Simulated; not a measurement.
# Fe4Ti4O12, PBE +U: a self-consistent calculation at fixed positions

Program: an electronic-structure code (development build), plane waves with its own PAW datasets. The cell matches entry 9000907 of the Crystallography Open Database, at 1.039 times its volume per atom.

## Input

Lengths are in Å, energies in eV and positions fractional. Keys for the starting density, mixing and convergence are left out.

```yaml
crystal:
  lattice:
    - [0.0, 2.98723227, 9.54093078]
    - [-2.58702357, -1.49362626, 9.54093078]
    - [2.58702357, -1.49362626, 9.54093078]
  atoms:
    - { symbol: Fe, position: [0.178025, 0.178025, 0.178025], spin: 4.0 }
    - { symbol: Fe, position: [0.678025, 0.678025, 0.678025], spin: -4.0 }
    - { symbol: Fe, position: [0.321975, 0.321975, 0.321975], spin: 4.0 }
    - { symbol: Fe, position: [0.821975, 0.821975, 0.821975], spin: -4.0 }
    - { symbol: Ti, position: [0.07338, 0.07338, 0.07338], spin: 1.0 }
    - { symbol: Ti, position: [0.57338, 0.57338, 0.57338], spin: -1.0 }
    - { symbol: Ti, position: [0.42662, 0.42662, 0.42662], spin: 1.0 }
    - { symbol: Ti, position: [0.92662, 0.92662, 0.92662], spin: -1.0 }
    - { symbol: O, position: [0.146715, 0.804435, 0.416035] }
    - { symbol: O, position: [0.646715, 0.304435, 0.916035] }
    - { symbol: O, position: [0.416035, 0.146715, 0.804435] }
    - { symbol: O, position: [0.916035, 0.646715, 0.304435] }
    - { symbol: O, position: [0.304435, 0.916035, 0.646715] }
    - { symbol: O, position: [0.804435, 0.416035, 0.146715] }
    - { symbol: O, position: [0.353285, 0.695565, 0.083965] }
    - { symbol: O, position: [0.853285, 0.195565, 0.583965] }
    - { symbol: O, position: [0.083965, 0.353285, 0.695565] }
    - { symbol: O, position: [0.583965, 0.853285, 0.195565] }
    - { symbol: O, position: [0.195565, 0.583965, 0.853285] }
    - { symbol: O, position: [0.695565, 0.083965, 0.353285] }
kpoints:
  mp_grid: { grid: [4, 4, 4], shift: [0.5, 0.5, 0.5] }
magnetization:
  spin_polarized: true
scf:
  occupations: { method: fermi_dirac }
hamiltonian:
  pseudopotentials: { kind: paw }
  xc: pbe
  hubbard:
    projectors: all-electron-ortho-atomic
    sites:
      - { species: Fe, l: d, u_eff: 6.4 }
      - { species: Ti, l: d, u_eff: 2.88 }
basis:
  ecutwfc: 420
```

## Result

- Free energy: -34728.8687 eV per cell, -1736.4434 eV per atom (its zero depends on the PAW datasets)
- Energy extrapolated to zero smearing: -34728.8687 eV per cell
- Valence electrons: 184
- k-points at the start of the run: 32 (the crystal's symmetry wasn't imposed)
- Spin: collinear
- Total spin moment of the cell: about 0.0 μB

Electrons near each atom are the smooth valence density's integral over a sphere (radii in Å: Fe 1.40, Ti 1.40, O 0.95). The spheres may overlap, only waves up to 11 Å⁻¹ are summed, and the values aren't ionic charges. The spin moments are the program's own, from other spheres that don't overlap.

| Atom | Electrons | Spin moment, μB |
|---|---|---|
| Fe 1 | 15.22 | 3.47 |
| Fe 2 | 15.22 | -3.47 |
| Fe 3 | 15.22 | 3.47 |
| Fe 4 | 15.22 | -3.47 |
| Ti 5 | 11.74 | -0.01 |
| Ti 6 | 11.74 | 0.01 |
| Ti 7 | 11.74 | -0.01 |
| Ti 8 | 11.74 | 0.01 |
| O 9 | 5.74 | 0.00 |
| O 10 | 5.74 | 0.00 |
| O 11 | 5.74 | 0.00 |
| O 12 | 5.74 | 0.00 |
| O 13 | 5.74 | 0.00 |
| O 14 | 5.74 | 0.00 |
| O 15 | 5.74 | 0.00 |
| O 16 | 5.74 | 0.00 |
| O 17 | 5.74 | 0.00 |
| O 18 | 5.74 | 0.00 |
| O 19 | 5.74 | 0.00 |
| O 20 | 5.74 | 0.00 |

Long-wave Fourier components of the smooth valence density, as its integral over the cell times exp(-iG·r), in electrons:

| h k l | d, Å | Re | Im |
|---|---|---|---|
| 2 2 2 | 4.771 | 8.28 | 0.00 |
| 0 1 1 | 4.276 | -6.42 | 0.00 |
| 1 0 1 | 4.276 | -6.41 | 0.00 |
| 1 1 0 | 4.276 | -6.48 | 0.00 |
| 1 1 2 | 3.798 | -27.2 | 0.00 |
| 1 2 1 | 3.798 | -27.2 | 0.00 |
| 2 1 1 | 3.798 | -27.3 | 0.00 |
| 2 3 3 | 2.796 | -56.6 | 0.00 |
| 3 2 3 | 2.796 | -56.9 | 0.00 |
| 3 3 2 | 2.796 | -57.1 | 0.00 |
| 1 0 -1 | 2.587 | 43.2 | 0.00 |
| 1 -1 0 | 2.587 | 43.0 | 0.00 |
| 0 1 -1 | 2.587 | 43.0 | 0.00 |
| 3 3 4 | 2.412 | 2.68 | 0.00 |

This state isn't known to be the ground state.
